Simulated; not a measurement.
# YV2O8K3, a composed functional: a self-consistent calculation at fixed positions

Program: an electronic-structure code (development build), plane waves with its own PAW datasets. The cell matches entry 4331323 of the Crystallography Open Database, at 1.000 times its volume per atom.

## Input

Lengths are in Å, energies in eV and positions fractional. Keys for the starting density, mixing and convergence are left out.

```yaml
crystal:
  lattice:
    - [5.8889, 0.0, 0.0]
    - [-2.94445, 5.09994, 0.0]
    - [0.0, 0.0, 7.6295]
  atoms:
    - { symbol: "Y", position: [0.0, 0.0, 0.5] }
    - { symbol: V, position: [0.6667, 0.3333, 0.7485] }
    - { symbol: V, position: [0.3333, 0.6667, 0.2515] }
    - { symbol: O, position: [0.6667, 0.3333, 0.9587] }
    - { symbol: O, position: [0.3333, 0.6667, 0.0413] }
    - { symbol: O, position: [0.3504, 0.1752, 0.6735] }
    - { symbol: O, position: [0.8248, 0.1752, 0.6735] }
    - { symbol: O, position: [0.8248, 0.6496, 0.6735] }
    - { symbol: O, position: [0.1752, 0.3504, 0.3265] }
    - { symbol: O, position: [0.1752, 0.8248, 0.3265] }
    - { symbol: O, position: [0.6496, 0.8248, 0.3265] }
    - { symbol: K, position: [0.6667, 0.3333, 0.2931] }
    - { symbol: K, position: [0.3333, 0.6667, 0.7069] }
    - { symbol: K, position: [0.0, 0.0, 0.0] }
kpoints:
  mp_grid: { grid: [4, 4, 3], shift: [0.0, 0.0, 0.5] }
magnetization:
  spin_polarized: false
scf:
  occupations: { method: fermi_dirac }
  lower_state_search: "off"
hamiltonian:
  pseudopotentials: { kind: paw }
  xc: { exchange: rpbe, correlation: pbe }
basis:
  ecutwfc: 420
```

## Result

- Free energy: -18885.1189 eV per cell, -1348.9371 eV per atom (its zero depends on the PAW datasets)
- Energy extrapolated to zero smearing: -18885.1189 eV per cell
- Valence electrons: 112
- k-points at the start of the run: 17
- Spin: not polarised

Electrons near each atom are the smooth valence density's integral over a sphere (radii in Å: Y 1.40, V 1.40, O 0.95, K 1.40). The spheres may overlap, only waves up to 11 Å⁻¹ are summed, and the values aren't ionic charges.

| Atom | Electrons |
|---|---|
| Y 1 | 9.10 |
| V 2 | 15.32 |
| V 3 | 15.32 |
| O 4 | 5.78 |
| O 5 | 5.78 |
| O 6 | 5.77 |
| O 7 | 5.77 |
| O 8 | 5.77 |
| O 9 | 5.77 |
| O 10 | 5.77 |
| O 11 | 5.77 |
| K 12 | 7.87 |
| K 13 | 7.87 |
| K 14 | 7.80 |

Long-wave Fourier components of the smooth valence density, as its integral over the cell times exp(-iG·r), in electrons:

| h k l | d, Å | Re | Im |
|---|---|---|---|
| 0 0 1 | 7.630 | -10.9 | 0.00 |
| 0 1 0 | 5.100 | -4.69 | 0.00 |
| 1 0 0 | 5.100 | -4.69 | 0.00 |
| 1 -1 0 | 5.100 | -4.72 | 0.00 |
| 0 1 1 | 4.240 | 12.4 | 0.00 |
| 0 1 -1 | 4.240 | -23.6 | 0.00 |
| 1 0 1 | 4.240 | -23.6 | 0.00 |
| 1 0 -1 | 4.240 | 12.4 | 0.00 |
| 1 -1 1 | 4.240 | 12.4 | 0.00 |
| 1 -1 -1 | 4.240 | -23.6 | 0.00 |
| 0 0 2 | 3.815 | -25.3 | 0.00 |
| 1 0 2 | 3.055 | 16.6 | 0.00 |
| 1 0 -2 | 3.055 | 18.4 | 0.00 |
| 0 1 2 | 3.055 | 18.4 | 0.00 |

This state isn't known to be the ground state.
